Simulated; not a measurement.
# PdHgCl6Cs2, r2SCAN with spin-orbit coupling: a self-consistent calculation at fixed positions

Program: an electronic-structure code (development build), plane waves with its own PAW datasets. The cell matches entry 1534699 of the Crystallography Open Database, at 0.984 times its volume per atom.

## Input

Lengths are in Å, energies in eV and positions fractional. Keys for the starting density, mixing and convergence are left out.

```yaml
crystal:
  lattice:
    - [0.0, 7.392388, 0.0]
    - [7.392388, 0.0, 0.0]
    - [3.696194, 3.696194, -5.408021]
  atoms:
    - { symbol: Pd, position: [0.0, 0.0, 0.0] }
    - { symbol: Hg, position: [0.5, 0.5, 0.0] }
    - { symbol: Cl, position: [0.288, 0.288, 0.424] }
    - { symbol: Cl, position: [0.712, 0.712, 0.576] }
    - { symbol: Cs, position: [0.75, 0.25, 0.5] }
    - { symbol: Cs, position: [0.25, 0.75, 0.5] }
    - { symbol: Cl, position: [0.218, 0.218, 0.0] }
    - { symbol: Cl, position: [0.218, 0.782, 0.0] }
    - { symbol: Cl, position: [0.782, 0.782, 0.0] }
    - { symbol: Cl, position: [0.782, 0.218, 0.0] }
kpoints:
  mp_grid: { grid: [3, 3, 4], shift: [0.0, 0.0, 0.5] }
magnetization:
  noncollinear: true
  spin_orbit: true
scf:
  occupations: { method: fermi_dirac, width: 0.1258 }
hamiltonian:
  pseudopotentials: { kind: paw_fr }
  xc: r2scan
total_charge: 1
basis:
  ecutwfc: 500
```

## Result

- Free energy: -38644.4665 eV per cell, -3864.4466 eV per atom (its zero depends on the PAW datasets)
- Energy extrapolated to zero smearing: -38644.2976 eV per cell
- Valence electrons: 97
- k-points at the start of the run: 12
- Spin: spinor wavefunctions, with every site's spin moment under 0.01 μB

Electrons near each atom are the smooth valence density's integral over a sphere (radii in Å: Pd 1.40, Hg 1.40, Cl 1.28, Cs 1.40). The spheres may overlap, only waves up to 11 Å⁻¹ are summed, and the values aren't ionic charges.

| Atom | Electrons |
|---|---|
| Pd 1 | 17.32 |
| Hg 2 | 18.58 |
| Cl 3 | 6.23 |
| Cl 4 | 6.23 |
| Cs 5 | 6.65 |
| Cs 6 | 6.65 |
| Cl 7 | 6.20 |
| Cl 8 | 6.20 |
| Cl 9 | 6.20 |
| Cl 10 | 6.20 |

Long-wave Fourier components of the smooth valence density, as its integral over the cell times exp(-iG·r), in electrons:

| h k l | d, Å | Re | Im |
|---|---|---|---|
| 0 1 0 | 6.103 | 0.35 | 0.00 |
| 0 1 1 | 6.103 | 0.35 | 0.00 |
| 1 0 0 | 6.103 | 0.35 | 0.00 |
| 1 0 1 | 6.103 | 0.35 | 0.00 |
| 0 0 1 | 5.408 | 32.6 | 0.00 |
| 1 1 1 | 5.227 | 31.9 | 0.00 |
| 1 -1 0 | 5.227 | 31.9 | 0.00 |
| 1 1 0 | 3.759 | 29.0 | 0.00 |
| 1 1 2 | 3.759 | 29.0 | 0.00 |
| 1 -1 1 | 3.759 | 29.0 | 0.00 |
| 1 -1 -1 | 3.759 | 29.0 | 0.00 |
| 0 2 1 | 3.696 | 28.4 | 0.00 |
| 2 0 1 | 3.696 | 28.4 | 0.00 |
| 0 1 2 | 3.240 | 7.23 | 0.00 |

This state isn't known to be the ground state.
